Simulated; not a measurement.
# N8Be8Ca4, RPBE: a self-consistent calculation at fixed positions

Program: an electronic-structure code (development build), plane waves with its own PAW datasets. The cell is a crystal's, with a point defect. It was generated, and needn't be a real material. It carries a charge of -1 e.

## Input

Lengths are in Å, energies in eV and positions fractional. Keys for the starting density, mixing and convergence are left out.

```yaml
crystal:
  lattice:
    - [-5.516448, 0.161361, 7.055971]
    - [2.857748, -2.725515, 3.543219]
    - [2.777135, 2.725648, 3.608494]
  atoms:
    - { symbol: "N", position: [0.086795, 0.582875, 0.250466] }
    - { symbol: Be, position: [0.577685, 0.08625, 0.750105] }
    - { symbol: "N", position: [0.164039, 0.006316, 0.660232] }
    - { symbol: "N", position: [0.665263, 0.504952, 0.169005] }
    - { symbol: "N", position: [0.419978, 0.912131, 0.266579] }
    - { symbol: "N", position: [0.919274, 0.411246, 0.763284] }
    - { symbol: "N", position: [0.33231, 0.494355, 0.845872] }
    - { symbol: "N", position: [0.834836, 0.998431, 0.327974] }
    - { symbol: Be, position: [0.312686, 0.808674, 0.56518] }
    - { symbol: Be, position: [0.809459, 0.311424, 0.069092] }
    - { symbol: Be, position: [0.439469, 0.174666, 0.939959] }
    - { symbol: Be, position: [0.935669, 0.680186, 0.448194] }
    - { symbol: Be, position: [0.183855, 0.694845, 0.931068] }
    - { symbol: "N", position: [0.68856, 0.18968, 0.434416] }
    - { symbol: Be, position: [0.061277, 0.316798, 0.555266] }
    - { symbol: Be, position: [0.559519, 0.81538, 0.070648] }
    - { symbol: Ca, position: [0.120953, 0.124028, 0.131564] }
    - { symbol: Ca, position: [0.626541, 0.615964, 0.628513] }
    - { symbol: Ca, position: [0.372739, 0.372038, 0.370705] }
    - { symbol: Ca, position: [0.878031, 0.875292, 0.879115] }
kpoints:
  mp_grid: { grid: [2, 4, 4], shift: [0.0, 0.5, 0.0] }
magnetization:
  spin_polarized: false
scf:
  occupations: { method: fermi_dirac, width: 0.0282 }
  lower_state_search: "off"
hamiltonian:
  pseudopotentials: { kind: paw }
  xc: rpbe
total_charge: -1
basis:
  ecutwfc: 420
```

## Result

- Free energy: -11118.0056 eV per cell, -555.9003 eV per atom (its zero depends on the PAW datasets)
- Energy extrapolated to zero smearing: -11118.0031 eV per cell
- Valence electrons: 97
- k-points at the start of the run: 16
- Spin: not polarised

Electrons near each atom are the smooth valence density's integral over a sphere (radii in Å: N 1.02, Be 1.31, Ca 1.40). The spheres may overlap, only waves up to 11 Å⁻¹ are summed, and the values aren't ionic charges.

| Atom | Electrons |
|---|---|
| N 1 | 5.13 |
| Be 2 | 3.39 |
| N 3 | 5.11 |
| N 4 | 5.02 |
| N 5 | 5.14 |
| N 6 | 5.13 |
| N 7 | 5.05 |
| N 8 | 5.03 |
| Be 9 | 4.12 |
| Be 10 | 4.26 |
| Be 11 | 3.67 |
| Be 12 | 3.90 |
| Be 13 | 4.11 |
| N 14 | 4.95 |
| Be 15 | 4.15 |
| Be 16 | 3.75 |
| Ca 17 | 8.56 |
| Ca 18 | 8.61 |
| Ca 19 | 8.58 |
| Ca 20 | 8.60 |

Long-wave Fourier components of the smooth valence density, as the integral over the cell of the density times exp(-iG·r), in electrons:

| h k l | d, Å | Re | Im |
|---|---|---|---|
| 1 0 0 | 8.695 | 1.73 | 1.17 |
| 0 1 0 | 4.657 | -1.47 | -1.79 |
| 0 0 1 | 4.621 | -2.37 | -4.59 |
| 0 1 1 | 4.422 | -3.74 | -0.62 |
| 1 1 1 | 4.385 | 1.81 | 0.00 |
| 1 0 1 | 4.373 | 3.49 | 1.04 |
| 2 0 0 | 4.348 | -2.63 | 0.17 |
| 1 1 0 | 4.274 | 3.61 | -0.56 |
| 1 -1 0 | 3.955 | 15.5 | 0.06 |
| 1 0 -1 | 3.840 | 14.1 | -4.65 |
| 1 -1 -1 | 3.610 | 1.98 | -2.74 |
| 2 1 1 | 3.551 | 12.7 | -1.13 |
| 2 0 1 | 3.446 | -0.83 | 2.11 |
| 2 1 0 | 3.337 | -1.45 | 4.13 |

This state isn't known to be the ground state.
